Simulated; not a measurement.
# Ga2Na6, a composed functional: a self-consistent calculation at fixed positions

Program: an electronic-structure code (development build), plane waves with its own PAW datasets. The cell is a known structure type with other elements put in, at an estimated volume. It was generated, and needn't be a real material.

## Input

Lengths are in Å, energies in eV and positions fractional. Keys for the starting density, mixing and convergence are left out.

```yaml
crystal:
  lattice:
    - [5.941738, 0.0, 0.0]
    - [-2.970869, 5.145697, 0.0]
    - [-2.970869, 1.715232, 5.133225]
  atoms:
    - { symbol: Ga, position: [0.0, 0.0, 0.0] }
    - { symbol: Ga, position: [0.5, 0.5, 0.5] }
    - { symbol: Na, position: [0.1424, 0.6425, 0.2499] }
    - { symbol: Na, position: [0.3575, 0.25, 0.2499] }
    - { symbol: Na, position: [0.75, 0.8576, 0.2499] }
    - { symbol: Na, position: [0.8576, 0.3575, 0.7501] }
    - { symbol: Na, position: [0.6425, 0.75, 0.7501] }
    - { symbol: Na, position: [0.25, 0.1424, 0.7501] }
kpoints:
  mp_grid: { grid: [4, 4, 4], shift: [0.0, 0.0, 0.5] }
magnetization:
  spin_polarized: false
scf:
  occupations: { method: cold, width: 0.04 }
  lower_state_search: "off"
hamiltonian:
  pseudopotentials: { kind: paw }
  xc: { exchange: r2scan, correlation: pbe }
basis:
  ecutwfc: 500
```

## Result

- Free energy: -16498.5720 eV per cell, -2062.3215 eV per atom (its zero depends on the PAW datasets)
- Energy extrapolated to zero smearing: -16498.5722 eV per cell
- Valence electrons: 80
- k-points at the start of the run: 12
- Spin: not polarised

Electrons near each atom are the smooth valence density's integral over a sphere (radii in Å: Ga 1.40, Na 1.40). The spheres may overlap, only waves up to 11 Å⁻¹ are summed, and the values aren't ionic charges.

| Atom | Electrons |
|---|---|
| Ga 1 | 12.48 |
| Ga 2 | 12.48 |
| Na 3 | 8.77 |
| Na 4 | 8.77 |
| Na 5 | 8.77 |
| Na 6 | 8.77 |
| Na 7 | 8.77 |
| Na 8 | 8.77 |

Long-wave Fourier components of the smooth valence density, as its integral over the cell times exp(-iG·r), in electrons:

| h k l | d, Å | Re | Im |
|---|---|---|---|
| 0 0 1 | 5.133 | 0.03 | 0.00 |
| 0 1 1 | 4.278 | 30.1 | 0.00 |
| 1 0 -1 | 4.278 | 30.1 | 0.00 |
| 1 -1 0 | 4.278 | 30.1 | 0.00 |
| 1 0 1 | 3.083 | 11.0 | 0.00 |
| 0 1 -1 | 3.083 | 11.0 | 0.00 |
| 1 -1 -2 | 3.083 | 11.0 | 0.00 |
| 1 1 0 | 2.971 | 0.35 | 0.00 |
| 1 -2 -1 | 2.971 | 0.35 | 0.00 |
| 2 -1 -1 | 2.971 | 0.35 | 0.00 |
| 2 -1 0 | 2.571 | -27.5 | 0.00 |
| 1 1 1 | 2.571 | 27.4 | 0.00 |
| 1 1 -1 | 2.571 | -27.5 | 0.00 |
| 1 -2 0 | 2.571 | 27.4 | 0.00 |

This state isn't known to be the ground state.
